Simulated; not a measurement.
# O4Cl2Cd2Bi2, a composed functional: a self-consistent calculation at fixed positions

Program: an electronic-structure code (development build), plane waves with its own PAW datasets. The cell is strained, with displaced atoms. It was generated, and needn't be a real material.

## Input

Lengths are in Å, energies in eV and positions fractional. Keys for the starting density, mixing and convergence are left out.

```yaml
crystal:
  lattice:
    - [7.789774, -0.111874, 0.023484]
    - [-0.061035, 4.045224, 0.086405]
    - [-1.224921, 0.141778, 6.009263]
  atoms:
    - { symbol: O, position: [0.8615, 0.282145, 0.520087] }
    - { symbol: O, position: [0.143824, 0.731581, 0.500272] }
    - { symbol: O, position: [0.382628, 0.231822, 0.574599] }
    - { symbol: O, position: [0.577129, 0.760742, 0.437574] }
    - { symbol: Cl, position: [0.812029, 0.736246, 0.037007] }
    - { symbol: Cl, position: [0.199016, 0.232178, 0.979013] }
    - { symbol: Cd, position: [0.912038, 0.742901, 0.666613] }
    - { symbol: Cd, position: [0.094024, 0.240131, 0.319023] }
    - { symbol: Bi, position: [0.606648, 0.201566, 0.306092] }
    - { symbol: Bi, position: [0.382068, 0.76186, 0.685775] }
kpoints:
  mp_grid: { grid: [2, 3, 2], shift: [0, 0, 0] }
magnetization:
  spin_polarized: false
scf:
  occupations: { method: fermi_dirac, width: 0.0103 }
hamiltonian:
  pseudopotentials: { kind: paw }
  xc: { preset: r2scan0, exx: 0.288 }
basis:
  ecutwfc: 500
```

## Result

The hybrid ran on the mesh above. Its free energy and density were then corrected to a 3×5×3 mesh, by adding the change that an r2SCAN run showed between the two meshes.

- Free energy: -45792.5463 eV per cell, -4579.2546 eV per atom (its zero depends on the PAW datasets)
- Valence electrons: 108
- k-points at the start of the run: 8
- Spin: not polarised

Electrons near each atom are the smooth valence density's integral over a sphere (radii in Å: O 0.95, Cl 1.28, Cd 1.40, Bi 1.40). The spheres may overlap, only waves up to 11 Å⁻¹ are summed, and the values aren't ionic charges.

| Atom | Electrons |
|---|---|
| O 1 | 5.69 |
| O 2 | 5.78 |
| O 3 | 5.78 |
| O 4 | 5.78 |
| Cl 5 | 6.24 |
| Cl 6 | 6.28 |
| Cd 7 | 18.66 |
| Cd 8 | 18.61 |
| Bi 9 | 12.80 |
| Bi 10 | 13.02 |

Long-wave Fourier components of the smooth valence density, as its integral over the cell times exp(-iG·r), in electrons:

| h k l | d, Å | Re | Im |
|---|---|---|---|
| 1 0 0 | 7.636 | 13.4 | -2.82 |
| 0 0 1 | 6.009 | -35.3 | -0.36 |
| 1 0 -1 | 5.248 | -3.31 | 0.45 |
| 1 0 1 | 4.328 | -1.19 | 1.41 |
| 0 1 0 | 4.041 | 3.32 | 0.55 |
| 2 0 0 | 3.818 | 10.2 | 1.22 |
| 1 -1 0 | 3.603 | 6.56 | -0.86 |
| 2 0 -1 | 3.553 | 29.9 | -0.39 |
| 1 1 0 | 3.542 | -14.6 | -1.14 |
| 0 1 1 | 3.421 | -36.0 | -5.10 |
| 0 1 -1 | 3.290 | 34.3 | 1.02 |
| 1 -1 -1 | 3.284 | -4.55 | 0.83 |
| 1 1 -1 | 3.126 | 6.00 | -1.61 |
| 0 0 2 | 3.004 | -5.45 | -4.27 |

This state isn't known to be the ground state.
